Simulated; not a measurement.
# NaPd2Tm, a composed functional: a self-consistent calculation at fixed positions

Program: an electronic-structure code (development build), plane waves with its own PAW datasets. The cell is a known structure type with other elements put in, then strained and with its atoms displaced. It was generated, and needn't be a real material.

## Input

Lengths are in Å, energies in eV and positions fractional. Keys for the starting density, mixing and convergence are left out.

```yaml
crystal:
  lattice:
    - [0.066416, 3.217216, 3.111962]
    - [3.279526, -0.056746, 3.235124]
    - [3.234258, 3.295111, -0.011479]
  atoms:
    - { symbol: Na, position: [0.017049, 0.00763, 0.950796] }
    - { symbol: Pd, position: [0.201662, 0.193774, 0.318767] }
    - { symbol: Pd, position: [0.728606, 0.698401, 0.79438] }
    - { symbol: Tm, position: [0.485421, 0.455072, 0.599673] }
kpoints:
  mp_grid: { grid: [5, 5, 5], shift: [0.5, 0.0, 0.5] }
magnetization:
  spin_polarized: false
scf:
  occupations: { method: gaussian, width: 0.094 }
  lower_state_search: standard
hamiltonian:
  pseudopotentials: { kind: paw }
  xc: { exchange: r2scan, correlation: pbesol }
basis:
  ecutwfc: 500
```

## Result

- Free energy: -28411.9252 eV per cell, -7102.9813 eV per atom (its zero depends on the PAW datasets)
- Energy extrapolated to zero smearing: -28411.8835 eV per cell
- Valence electrons: 68
- k-points at the start of the run: 63
- Spin: not polarised

Electrons near each atom are the smooth valence density's integral over a sphere (radii in Å: Na 1.40, Pd 1.40, Tm 1.40). The spheres may overlap, only waves up to 11 Å⁻¹ are summed, and the values aren't ionic charges.

| Atom | Electrons |
|---|---|
| Na 1 | 8.82 |
| Pd 2 | 17.47 |
| Pd 3 | 17.46 |
| Tm 4 | 21.17 |

Long-wave Fourier components of the smooth valence density, as its integral over the cell times exp(-iG·r), in electrons:

| h k l | d, Å | Re | Im |
|---|---|---|---|
| 0 1 0 | 3.815 | -9.44 | -5.17 |
| 0 0 1 | 3.742 | -9.37 | 13.2 |
| 1 1 1 | 3.727 | -10.5 | 5.36 |
| 1 0 0 | 3.624 | -7.99 | -1.86 |
| 1 0 1 | 3.282 | -3.81 | -3.68 |
| 0 1 1 | 3.222 | -2.60 | -3.38 |
| 1 1 0 | 3.176 | 1.26 | -8.00 |
| 0 1 -1 | 2.332 | 27.7 | 20.1 |
| 1 1 2 | 2.308 | 31.5 | -10.3 |
| 1 2 1 | 2.303 | 34.4 | 10.3 |
| 1 -1 0 | 2.291 | 36.4 | -4.95 |
| 2 1 1 | 2.236 | 34.1 | 5.28 |
| 1 0 -1 | 2.223 | 29.1 | 15.4 |
| 1 -1 1 | 1.996 | -2.84 | 9.83 |

This state isn't known to be the ground state.
